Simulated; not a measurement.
# Pd3Cm, PBE +U: a self-consistent calculation at fixed positions

Program: an electronic-structure code (development build), plane waves with its own PAW datasets. The cell is strained, with displaced atoms. It was generated, and needn't be a real material.

## Input

Lengths are in Å, energies in eV and positions fractional. Keys for the starting density, mixing and convergence are left out.

```yaml
crystal:
  lattice:
    - [4.251015, 0.074528, -0.06326]
    - [0.074528, 4.293652, 0.060395]
    - [-0.06326, 0.060395, 4.04147]
  atoms:
    - { symbol: Pd, position: [0.007545, 0.500298, 0.501893] }
    - { symbol: Pd, position: [0.488213, 0.984842, 0.493474] }
    - { symbol: Pd, position: [0.510445, 0.497697, 0.992389] }
    - { symbol: Cm, position: [0.991838, 0.990136, 0.994164] }
kpoints:
  mp_grid: { grid: [4, 4, 5], shift: [0.5, 0.0, 0.5] }
magnetization:
  spin_polarized: true
scf:
  occupations: { method: fermi_dirac, width: 0.1257 }
hamiltonian:
  pseudopotentials: { kind: paw }
  xc: pbe
  hubbard:
    projectors: all-electron-ortho-atomic
    sites:
      - { species: Cm, l: f, u_eff: 2.47 }
      - { species: Pd, l: d, u_eff: 3.57 }
basis:
  ecutwfc: 420
```

## Result

- Free energy: -37112.9211 eV per cell, -9278.2303 eV per atom (its zero depends on the PAW datasets)
- Energy extrapolated to zero smearing: -37112.9025 eV per cell
- Valence electrons: 72
- k-points at the start of the run: 40
- Spin: collinear
- Total spin moment of the cell: about 7.1 μB

Electrons near each atom are the smooth valence density's integral over a sphere (radii in Å: Pd 1.40, Cm 1.40). The spheres may overlap, only waves up to 11 Å⁻¹ are summed, and the values aren't ionic charges. The spin moments are the program's own, from other spheres that don't overlap.

| Atom | Electrons | Spin moment, μB |
|---|---|---|
| Pd 1 | 17.36 | 0.01 |
| Pd 2 | 17.36 | 0.01 |
| Pd 3 | 17.33 | 0.00 |
| Cm 4 | 15.40 | 6.77 |

Long-wave Fourier components of the smooth valence density, as its integral over the cell times exp(-iG·r), in electrons:

| h k l | d, Å | Re | Im |
|---|---|---|---|
| 0 1 0 | 4.290 | -1.92 | 1.98 |
| 1 0 0 | 4.247 | -1.81 | -0.15 |
| 0 0 1 | 4.039 | -1.92 | 0.71 |
| 1 1 0 | 3.074 | -2.04 | -0.93 |
| 0 1 1 | 2.986 | -2.07 | -1.53 |
| 1 0 -1 | 2.974 | -2.08 | 2.25 |
| 1 -1 0 | 2.966 | -2.19 | -0.27 |
| 0 1 -1 | 2.898 | -2.15 | 0.11 |
| 1 0 1 | 2.882 | -2.27 | 2.99 |
| 1 1 -1 | 2.447 | 36.3 | 0.49 |
| 1 1 1 | 2.444 | 36.1 | 2.50 |
| 1 -1 -1 | 2.441 | 36.2 | -2.49 |
| 1 -1 1 | 2.344 | 34.6 | -0.45 |
| 0 2 0 | 2.145 | 30.6 | 2.52 |

This state isn't known to be the ground state. An open f shell has many self-consistent states, and a run often ends in a higher one.
